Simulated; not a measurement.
# Cu5Sr, a composed functional: a self-consistent calculation at fixed positions

Program: an electronic-structure code (development build), plane waves with its own PAW datasets. The cell matches entry 1524108 of the Crystallography Open Database, at 0.964 times its volume per atom.

## Input

Lengths are in Å, energies in eV and positions fractional. Keys for the starting density, mixing and convergence are left out.

```yaml
crystal:
  lattice:
    - [5.19614999, 0.0, 0.0]
    - [-2.598075, 4.49999824, 0.0]
    - [0.0, 0.0, 4.00797884]
  atoms:
    - { symbol: Cu, position: [0.3333, 0.6667, 0.0], spin: 1.0 }
    - { symbol: Cu, position: [0.6666, 0.3333, 0.0], spin: -1.0 }
    - { symbol: Sr, position: [0.0, 0.0, 0.0] }
    - { symbol: Cu, position: [0.5, 0.0, 0.5], spin: 1.0 }
    - { symbol: Cu, position: [0.5, 0.5, 0.5], spin: -1.0 }
    - { symbol: Cu, position: [0.0, 0.5, 0.5], spin: 1.0 }
kpoints:
  mp_grid: { grid: [2, 2, 3], shift: [0, 0, 0] }
magnetization:
  spin_polarized: true
scf:
  occupations: { method: fermi_dirac, width: 0.1098 }
hamiltonian:
  pseudopotentials: { kind: paw }
  xc: { preset: r2scan0, exx: 0.16 }
basis:
  ecutwfc: 500
```

## Result

The hybrid ran on the mesh above. Its free energy and density were then corrected to a 4×4×5 mesh, by adding the change that an r2SCAN run showed between the two meshes.

- Free energy: -36703.9037 eV per cell, -6117.3173 eV per atom (its zero depends on the PAW datasets)
- Valence electrons: 105
- k-points at the start of the run: 8
- Spin: collinear
- Total spin moment of the cell: about -0.7 μB

Electrons near each atom are the smooth valence density's integral over a sphere (radii in Å: Cu 1.40, Sr 1.40). The spheres may overlap, only waves up to 11 Å⁻¹ are summed, and the values aren't ionic charges. The spin moments are the program's own, from other spheres that don't overlap.

| Atom | Electrons | Spin moment, μB |
|---|---|---|
| Cu 1 | 18.68 | -0.06 |
| Cu 2 | 18.68 | -0.06 |
| Sr 3 | 8.16 | -0.05 |
| Cu 4 | 18.69 | -0.06 |
| Cu 5 | 18.70 | -0.07 |
| Cu 6 | 18.69 | -0.06 |

Long-wave Fourier components of the smooth valence density, as its integral over the cell times exp(-iG·r), in electrons:

| h k l | d, Å | Re | Im |
|---|---|---|---|
| 0 1 0 | 4.500 | -26.9 | 0.00 |
| 1 -1 0 | 4.500 | -26.9 | -0.01 |
| 1 0 0 | 4.500 | -26.9 | -0.01 |
| 0 0 1 | 4.008 | -10.1 | 0.00 |
| 0 1 1 | 2.993 | 4.65 | 0.00 |
| 0 1 -1 | 2.993 | 4.65 | 0.00 |
| 1 -1 1 | 2.993 | 4.65 | 0.00 |
| 1 -1 -1 | 2.993 | 4.65 | 0.00 |
| 1 0 1 | 2.993 | 4.64 | 0.00 |
| 1 0 -1 | 2.993 | 4.64 | 0.00 |
| 1 -2 0 | 2.598 | 17.4 | 0.01 |
| 1 1 0 | 2.598 | 17.5 | 0.01 |
| 2 -1 0 | 2.598 | 17.4 | 0.02 |
| 0 2 0 | 2.250 | 27.8 | 0.00 |

This state isn't known to be the ground state.
